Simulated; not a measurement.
# ZnPtC6N6, PBE: a self-consistent calculation at fixed positions

Program: an electronic-structure code (development build), plane waves with its own PAW datasets. The cell is strained, with displaced atoms. It was generated, and needn't be a real material.

## Input

Lengths are in Å, energies in eV and positions fractional. Keys for the starting density, mixing and convergence are left out.

```yaml
crystal:
  lattice:
    - [-0.00698166, 5.34794734, 5.33477366]
    - [5.32677021, -0.00755001, 5.33534201]
    - [5.3238784, 5.34562388, -0.0046582]
  atoms:
    - { symbol: Zn, position: [0.49565508, 0.52821199, 0.48456751] }
    - { symbol: Pt, position: [0.9906793, 0.01357315, 0.98616614] }
    - { symbol: C, position: [0.18453713, 0.19994424, 0.82400332] }
    - { symbol: C, position: [0.79639382, 0.80493697, 0.20477957] }
    - { symbol: C, position: [0.81248844, 0.18664697, 0.20730017] }
    - { symbol: C, position: [0.20801788, 0.8094273, 0.79232936] }
    - { symbol: C, position: [0.20254354, 0.79696362, 0.18902972] }
    - { symbol: C, position: [0.81013823, 0.20285923, 0.78230788] }
    - { symbol: "N", position: [0.29015998, 0.31570588, 0.70551814] }
    - { symbol: "N", position: [0.70255049, 0.691715, 0.30244147] }
    - { symbol: "N", position: [0.68724378, 0.29085173, 0.3190915] }
    - { symbol: "N", position: [0.30001656, 0.70061881, 0.70327801] }
    - { symbol: "N", position: [0.31059888, 0.69156465, 0.27557226] }
    - { symbol: "N", position: [0.70154412, 0.29388815, 0.70473768] }
kpoints:
  mp_grid: { grid: [3, 3, 3], shift: [0.5, 0.5, 0.5] }
magnetization:
  spin_polarized: false
scf:
  occupations: { method: fermi_dirac }
  lower_state_search: "off"
hamiltonian:
  pseudopotentials: { kind: paw }
  xc: pbe
basis:
  ecutwfc: 420
```

## Result

- Free energy: -19642.4448 eV per cell, -1403.0318 eV per atom (its zero depends on the PAW datasets)
- Energy extrapolated to zero smearing: -19642.4448 eV per cell
- Valence electrons: 84
- k-points at the start of the run: 14
- Spin: not polarised

Electrons near each atom are the smooth valence density's integral over a sphere (radii in Å: Zn 1.40, Pt 1.40, C 1.06, N 1.02). The spheres may overlap, only waves up to 11 Å⁻¹ are summed, and the values aren't ionic charges.

| Atom | Electrons |
|---|---|
| Zn 1 | 11.46 |
| Pt 2 | 17.28 |
| C 3 | 4.55 |
| C 4 | 4.78 |
| C 5 | 4.60 |
| C 6 | 5.01 |
| C 7 | 5.02 |
| C 8 | 5.32 |
| N 9 | 5.24 |
| N 10 | 5.48 |
| N 11 | 5.31 |
| N 12 | 5.60 |
| N 13 | 5.63 |
| N 14 | 5.75 |

Long-wave Fourier components of the smooth valence density, as its integral over the cell times exp(-iG·r), in electrons:

| h k l | d, Å | Re | Im |
|---|---|---|---|
| 0 1 0 | 6.169 | 2.86 | 0.36 |
| 1 0 0 | 6.168 | 2.96 | 0.49 |
| 0 0 1 | 6.165 | 3.17 | 0.51 |
| 1 1 1 | 6.157 | 3.31 | 1.36 |
| 1 0 1 | 5.351 | 43.1 | 2.10 |
| 1 1 0 | 5.337 | 44.0 | -2.06 |
| 0 1 1 | 5.329 | 43.7 | -0.12 |
| 0 1 -1 | 3.781 | 13.3 | -3.69 |
| 1 -1 0 | 3.779 | 13.9 | 5.40 |
| 2 1 1 | 3.777 | 13.7 | 0.62 |
| 1 0 -1 | 3.772 | 14.3 | -3.77 |
| 1 1 2 | 3.772 | 13.0 | 0.28 |
| 1 2 1 | 3.770 | 14.3 | -0.72 |
| 1 -1 1 | 3.227 | 3.42 | -0.53 |

This state isn't known to be the ground state.
